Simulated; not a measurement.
# F6PdK2, a composed functional: a self-consistent calculation at fixed positions

Program: an electronic-structure code (development build), plane waves with its own PAW datasets. The cell is a known structure type with other elements put in, at an estimated volume. It was generated, and needn't be a real material.

## Input

Lengths are in Å, energies in eV and positions fractional. Keys for the starting density, mixing and convergence are left out.

```yaml
crystal:
  lattice:
    - [5.755137, 0.0, 0.0]
    - [-2.877569, 4.984099, 0.0]
    - [0.0, 0.0, 4.636083]
  atoms:
    - { symbol: F, position: [0.15, 0.85, 0.25] }
    - { symbol: F, position: [0.15, 0.3, 0.25] }
    - { symbol: F, position: [0.7, 0.85, 0.25] }
    - { symbol: F, position: [0.85, 0.15, 0.75] }
    - { symbol: F, position: [0.3, 0.15, 0.75] }
    - { symbol: F, position: [0.85, 0.7, 0.75] }
    - { symbol: Pd, position: [0.0, 0.0, 0.0] }
    - { symbol: K, position: [0.3333, 0.6667, 0.74] }
    - { symbol: K, position: [0.6667, 0.3333, 0.26] }
kpoints:
  mp_grid: { grid: [4, 4, 4], shift: [0.0, 0.0, 0.5] }
magnetization:
  spin_polarized: false
scf:
  occupations: { method: gaussian, width: 0.064 }
  lower_state_search: "off"
hamiltonian:
  pseudopotentials: { kind: paw }
  xc:
    exchange: { pbe: { weight: 1.0, kappa: 1.211, mu: 0.1805 } }
    correlation: { pbe: { weight: 1.0, beta: 0.0578 } }
basis:
  ecutwfc: 420
```

## Result

- Free energy: -14852.4044 eV per cell, -1650.2672 eV per atom (its zero depends on the PAW datasets)
- Energy extrapolated to zero smearing: -14852.4044 eV per cell
- Valence electrons: 78
- k-points at the start of the run: 20
- Spin: not polarised

Electrons near each atom are the smooth valence density's integral over a sphere (radii in Å: F 0.96, Pd 1.40, K 1.40). The spheres may overlap, only waves up to 11 Å⁻¹ are summed, and the values aren't ionic charges.

| Atom | Electrons |
|---|---|
| F 1 | 6.71 |
| F 2 | 6.71 |
| F 3 | 6.71 |
| F 4 | 6.71 |
| F 5 | 6.71 |
| F 6 | 6.71 |
| Pd 7 | 18.43 |
| K 8 | 7.81 |
| K 9 | 7.81 |

Long-wave Fourier components of the smooth valence density, as its integral over the cell times exp(-iG·r), in electrons:

| h k l | d, Å | Re | Im |
|---|---|---|---|
| 0 1 0 | 4.984 | 19.1 | 0.00 |
| 1 0 0 | 4.984 | 19.1 | 0.00 |
| 1 -1 0 | 4.984 | 19.1 | 0.00 |
| 0 0 1 | 4.636 | 13.6 | 0.00 |
| 0 1 1 | 3.395 | 10.7 | 0.00 |
| 0 1 -1 | 3.395 | 14.5 | 0.00 |
| 1 0 1 | 3.395 | 14.5 | 0.00 |
| 1 0 -1 | 3.395 | 10.7 | 0.00 |
| 1 -1 1 | 3.395 | 10.7 | 0.00 |
| 1 -1 -1 | 3.395 | 14.5 | 0.00 |
| 1 1 0 | 2.878 | 11.0 | 0.00 |
| 1 -2 0 | 2.878 | 11.0 | 0.00 |
| 2 -1 0 | 2.878 | 11.0 | 0.00 |
| 0 2 0 | 2.492 | -8.44 | 0.00 |

This state isn't known to be the ground state.
